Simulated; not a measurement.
# Sr2I2H2, PBEsol: a self-consistent calculation at fixed positions

Program: an electronic-structure code (development build), plane waves with its own PAW datasets. The cell is a crystal's, with a point defect. It was generated, and needn't be a real material.

## Input

Lengths are in Å, energies in eV and positions fractional. Keys for the starting density, mixing and convergence are left out.

```yaml
crystal:
  lattice:
    - [4.343659, 0.003233, -0.006696]
    - [0.003233, 4.334859, -0.012091]
    - [-0.012945, -0.023375, 8.404285]
  atoms:
    - { symbol: Sr, position: [0.010269, 0.476911, 0.207487] }
    - { symbol: Sr, position: [0.496553, 0.002397, 0.796033] }
    - { symbol: I, position: [0.99264, 0.99937, 0.988905] }
    - { symbol: H, position: [0.515877, 0.500208, 0.003054] }
    - { symbol: I, position: [0.989585, 0.483934, 0.692018] }
    - { symbol: H, position: [0.503674, 0.995297, 0.303379] }
kpoints:
  mp_grid: { grid: [4, 4, 2], shift: [0.0, 0.0, 0.0] }
magnetization:
  spin_polarized: false
scf:
  occupations: { method: fermi_dirac }
  lower_state_search: "off"
hamiltonian:
  pseudopotentials: { kind: paw }
  xc: pbesol
basis:
  ecutwfc: 420
```

## Result

- Free energy: -21882.9698 eV per cell, -3647.1616 eV per atom (its zero depends on the PAW datasets)
- Energy extrapolated to zero smearing: -21882.9698 eV per cell
- Valence electrons: 56
- k-points at the start of the run: 20
- Spin: not polarised

Electrons near each atom are the smooth valence density's integral over a sphere (radii in Å: Sr 1.40, I 1.40, H 0.66). The spheres may overlap, only waves up to 11 Å⁻¹ are summed, and the values aren't ionic charges.

| Atom | Electrons |
|---|---|
| Sr 1 | 8.08 |
| Sr 2 | 8.28 |
| I 3 | 15.47 |
| H 4 | 0.58 |
| I 5 | 15.22 |
| H 6 | 0.54 |

Long-wave Fourier components of the smooth valence density, as the integral over the cell of the density times exp(-iG·r), in electrons:

| h k l | d, Å | Re | Im |
|---|---|---|---|
| 0 0 1 | 8.404 | 15.7 | 14.8 |
| 1 0 0 | 4.344 | 24.0 | 1.01 |
| 0 1 0 | 4.335 | 0.26 | -2.28 |
| 0 0 2 | 4.202 | -7.37 | -5.94 |
| 1 0 -1 | 3.864 | 8.10 | -1.53 |
| 0 1 -1 | 3.861 | 15.0 | 0.24 |
| 1 0 1 | 3.854 | 6.07 | 1.95 |
| 0 1 1 | 3.844 | 15.8 | 0.18 |
| 1 1 0 | 3.071 | -9.29 | -1.68 |
| 1 -1 0 | 3.066 | -9.32 | 1.58 |
| 0 1 -2 | 3.026 | 17.4 | -12.3 |
| 1 0 -2 | 3.025 | 2.00 | 11.2 |
| 1 0 2 | 3.015 | 2.55 | -10.5 |
| 0 1 2 | 3.009 | 15.3 | 15.0 |

This state isn't known to be the ground state.
